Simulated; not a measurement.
# C4O8, r2SCAN: a self-consistent calculation at fixed positions

Program: an electronic-structure code (development build), plane waves with its own PAW datasets. The cell is strained, with displaced atoms. It was generated, and needn't be a real material.

## Input

Lengths are in Å, energies in eV and positions fractional. Keys for the starting density, mixing and convergence are left out.

```yaml
crystal:
  lattice:
    - [5.53839957, -0.02204367, -0.01251739]
    - [-0.02204367, 5.61475815, -0.01096266]
    - [-0.01251739, -0.01096266, 5.5920084]
  atoms:
    - { symbol: C, position: [0.99655871, 0.0033288, 0.00019326] }
    - { symbol: C, position: [0.50513212, 0.00226737, 0.49693342] }
    - { symbol: C, position: [0.49807162, 0.5006486, 0.00057653] }
    - { symbol: C, position: [0.99919687, 0.49664349, 0.50191664] }
    - { symbol: O, position: [0.1117293, 0.11132891, 0.10648614] }
    - { symbol: O, position: [0.39295772, 0.88868921, 0.6093873] }
    - { symbol: O, position: [0.60086479, 0.3947836, 0.88642539] }
    - { symbol: O, position: [0.89719949, 0.61128861, 0.39332385] }
    - { symbol: O, position: [0.89382798, 0.89227985, 0.89509983] }
    - { symbol: O, position: [0.60556845, 0.10710072, 0.39125096] }
    - { symbol: O, position: [0.39367076, 0.60713208, 0.10830597] }
    - { symbol: O, position: [0.10919257, 0.3937599, 0.60288418] }
kpoints:
  mp_grid: { grid: [3, 3, 3], shift: [0.5, 0.0, 0.5] }
magnetization:
  spin_polarized: false
scf:
  occupations: { method: fermi_dirac }
  lower_state_search: "off"
hamiltonian:
  pseudopotentials: { kind: paw }
  xc: r2scan
basis:
  ecutwfc: 500
```

## Result

- Free energy: -5541.8117 eV per cell, -461.8176 eV per atom (its zero depends on the PAW datasets)
- Energy extrapolated to zero smearing: -5541.8117 eV per cell
- Valence electrons: 64
- k-points at the start of the run: 14
- Spin: not polarised

Electrons near each atom are the smooth valence density's integral over a sphere (radii in Å: C 1.06, O 0.95). The spheres may overlap, only waves up to 11 Å⁻¹ are summed, and the values aren't ionic charges.

| Atom | Electrons |
|---|---|
| C 1 | 7.45 |
| C 2 | 7.37 |
| C 3 | 7.48 |
| C 4 | 7.53 |
| O 5 | 6.29 |
| O 6 | 6.22 |
| O 7 | 6.32 |
| O 8 | 6.30 |
| O 9 | 6.36 |
| O 10 | 6.40 |
| O 11 | 6.34 |
| O 12 | 6.38 |

Long-wave Fourier components of the smooth valence density, as its integral over the cell times exp(-iG·r), in electrons:

| h k l | d, Å | Re | Im |
|---|---|---|---|
| 0 1 0 | 5.615 | -0.18 | 0.08 |
| 0 0 1 | 5.592 | -0.13 | -0.01 |
| 1 0 0 | 5.538 | -0.22 | -0.41 |
| 0 1 -1 | 3.970 | 0.30 | 0.12 |
| 1 -1 0 | 3.958 | 0.32 | 0.30 |
| 0 1 1 | 3.954 | 0.13 | -0.26 |
| 1 0 -1 | 3.944 | -0.06 | 0.11 |
| 1 1 0 | 3.927 | -0.19 | 0.40 |
| 1 0 1 | 3.926 | -0.24 | -0.37 |
| 1 -1 -1 | 3.232 | 26.5 | -0.16 |
| 1 -1 1 | 3.230 | 26.8 | 0.19 |
| 1 1 -1 | 3.223 | 26.1 | -0.64 |
| 1 1 1 | 3.205 | 26.2 | 0.24 |
| 0 2 0 | 2.807 | 14.7 | -0.15 |

This state isn't known to be the ground state.
